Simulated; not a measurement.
# Sr2SbMnO6, r2SCAN +U: a self-consistent calculation at fixed positions

Program: an electronic-structure code (development build), plane waves with its own PAW datasets. The cell is strained, with displaced atoms. It was generated, and needn't be a real material.

## Input

Lengths are in Å, energies in eV and positions fractional. Keys for the starting density, mixing and convergence are left out.

```yaml
crystal:
  lattice:
    - [0.026742, 5.372372, -0.038504]
    - [5.426073, 0.026742, -0.084494]
    - [2.787867, 2.727563, -3.965593]
  atoms:
    - { symbol: Sr, position: [0.273963, 0.804174, 0.454409] }
    - { symbol: Sr, position: [0.767963, 0.27907, 0.475139] }
    - { symbol: Sb, position: [0.009701, 0.992786, 0.994174] }
    - { symbol: Mn, position: [0.414365, 0.445769, 0.067602] }
    - { symbol: O, position: [0.77446, 0.765487, 0.438574] }
    - { symbol: O, position: [0.226549, 0.187241, 0.559514] }
    - { symbol: O, position: [0.24603, 0.294832, 0.943264] }
    - { symbol: O, position: [0.218568, 0.783777, 0.99335] }
    - { symbol: O, position: [0.749542, 0.751186, 0.957738] }
    - { symbol: O, position: [0.764766, 0.225466, 0.966581] }
kpoints:
  mp_grid: { grid: [4, 4, 5], shift: [0.0, 0.0, 0.0] }
magnetization:
  spin_polarized: false
scf:
  occupations: { method: fermi_dirac, width: 0.0341 }
  lower_state_search: "off"
hamiltonian:
  pseudopotentials: { kind: paw }
  xc: r2scan
  hubbard:
    projectors: all-electron-ortho-atomic
    sites: [{ species: Mn, l: d, u_eff: 1.34 }]
basis:
  ecutwfc: 500
```

## Result

- Free energy: -20922.8866 eV per cell, -2092.2887 eV per atom (its zero depends on the PAW datasets)
- Energy extrapolated to zero smearing: -20922.8866 eV per cell
- Valence electrons: 86
- k-points at the start of the run: 42
- Spin: not polarised

Electrons near each atom are the smooth valence density's integral over a sphere (radii in Å: Sr 1.40, Sb 1.40, Mn 1.40, O 0.95). The spheres may overlap, only waves up to 11 Å⁻¹ are summed, and the values aren't ionic charges.

| Atom | Electrons |
|---|---|
| Sr 1 | 8.15 |
| Sr 2 | 8.11 |
| Sb 3 | 16.67 |
| Mn 4 | 15.05 |
| O 5 | 5.95 |
| O 6 | 6.04 |
| O 7 | 5.91 |
| O 8 | 6.16 |
| O 9 | 5.74 |
| O 10 | 5.88 |

Eigenvalues of the Hubbard occupation matrices (for one spin):

- Mn 4 3d: 0.19 0.24 0.28 0.98 0.99

Long-wave Fourier components of the smooth valence density, as the integral over the cell of the density times exp(-iG·r), in electrons:

| h k l | d, Å | Re | Im |
|---|---|---|---|
| 0 1 1 | 4.521 | 2.02 | 2.27 |
| 1 0 1 | 4.454 | 1.99 | -1.31 |
| 1 0 0 | 4.396 | 3.62 | -6.64 |
| 0 1 0 | 4.390 | 3.68 | -3.18 |
| 0 0 1 | 3.902 | 19.7 | -2.72 |
| 1 1 1 | 3.835 | 19.3 | 8.61 |
| 1 -1 0 | 3.799 | 20.1 | -1.13 |
| 1 1 2 | 2.780 | 19.0 | -1.92 |
| 1 -1 -1 | 2.738 | 16.5 | 4.18 |
| 0 2 1 | 2.712 | 17.2 | 2.93 |
| 1 -1 1 | 2.706 | 16.6 | 3.15 |
| 1 1 0 | 2.692 | 13.9 | 4.39 |
| 2 0 1 | 2.686 | 16.0 | 0.05 |
| 0 1 2 | 2.375 | -2.39 | 4.93 |

This state isn't known to be the ground state. Spin polarisation was switched off, and a magnetic state may lie much lower.
